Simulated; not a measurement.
# Ba2Cu2S6, a composed functional: a self-consistent calculation at fixed positions

Program: an electronic-structure code (development build), plane waves with its own PAW datasets. The cell is a known structure type with other elements put in, at an estimated volume. It was generated, and needn't be a real material.

## Input

Lengths are in Å, energies in eV and positions fractional. Keys for the starting density, mixing and convergence are left out.

```yaml
crystal:
  lattice:
    - [3.34173976, 5.68064076, 0.0]
    - [3.34173976, -5.68064076, 0.0]
    - [0.0, 0.0, -5.53831063]
  atoms:
    - { symbol: Ba, position: [0.3363, 0.6637, 0.75] }
    - { symbol: Ba, position: [0.6637, 0.3363, 0.25] }
    - { symbol: Cu, position: [0.988, 0.988, 0.0] }
    - { symbol: Cu, position: [0.012, 0.012, 0.5] }
    - { symbol: S, position: [0.8303, 0.1697, 0.75] }
    - { symbol: S, position: [0.1697, 0.8303, 0.25] }
    - { symbol: S, position: [0.3277, 0.1607, 0.7387] }
    - { symbol: S, position: [0.6723, 0.8393, 0.2387] }
    - { symbol: S, position: [0.1607, 0.3277, 0.2613] }
    - { symbol: S, position: [0.8393, 0.6723, 0.7613] }
kpoints:
  mp_grid: { grid: [3, 3, 3], shift: [0.0, 0.0, 0.5] }
magnetization:
  spin_polarized: false
scf:
  occupations: { method: fermi_dirac }
  lower_state_search: "off"
hamiltonian:
  pseudopotentials: { kind: paw }
  xc: { exchange: pbe, correlation: lyp }
basis:
  ecutwfc: 420
```

## Result

- Free energy: -30565.4091 eV per cell, -3056.5409 eV per atom (its zero depends on the PAW datasets)
- Energy extrapolated to zero smearing: -30565.2107 eV per cell
- Valence electrons: 94
- k-points at the start of the run: 8
- Spin: not polarised

Electrons near each atom are the smooth valence density's integral over a sphere (radii in Å: Ba 1.40, Cu 1.40, S 1.32). The spheres may overlap, only waves up to 11 Å⁻¹ are summed, and the values aren't ionic charges.

| Atom | Electrons |
|---|---|
| Ba 1 | 7.33 |
| Ba 2 | 7.33 |
| Cu 3 | 18.94 |
| Cu 4 | 18.94 |
| S 5 | 5.27 |
| S 6 | 5.27 |
| S 7 | 5.30 |
| S 8 | 5.30 |
| S 9 | 5.30 |
| S 10 | 5.30 |

Long-wave Fourier components of the smooth valence density, as its integral over the cell times exp(-iG·r), in electrons:

| h k l | d, Å | Re | Im |
|---|---|---|---|
| 0 1 0 | 5.761 | 32.7 | 0.00 |
| 1 0 0 | 5.761 | 32.7 | 0.00 |
| 1 -1 0 | 5.681 | 32.6 | 0.00 |
| 0 1 1 | 3.993 | -2.48 | 3.37 |
| 0 1 -1 | 3.993 | 2.48 | 3.37 |
| 1 0 1 | 3.993 | 2.48 | 3.37 |
| 1 0 -1 | 3.993 | -2.48 | 3.37 |
| 1 -1 1 | 3.966 | -2.39 | 0.00 |
| 1 -1 -1 | 3.966 | 2.39 | 0.00 |
| 1 1 0 | 3.342 | 31.7 | 0.00 |
| 1 -2 0 | 3.295 | 31.6 | 0.00 |
| 2 -1 0 | 3.295 | 31.6 | 0.00 |
| 0 2 0 | 2.880 | 17.7 | 0.00 |
| 2 0 0 | 2.880 | 17.7 | 0.00 |

This state isn't known to be the ground state.
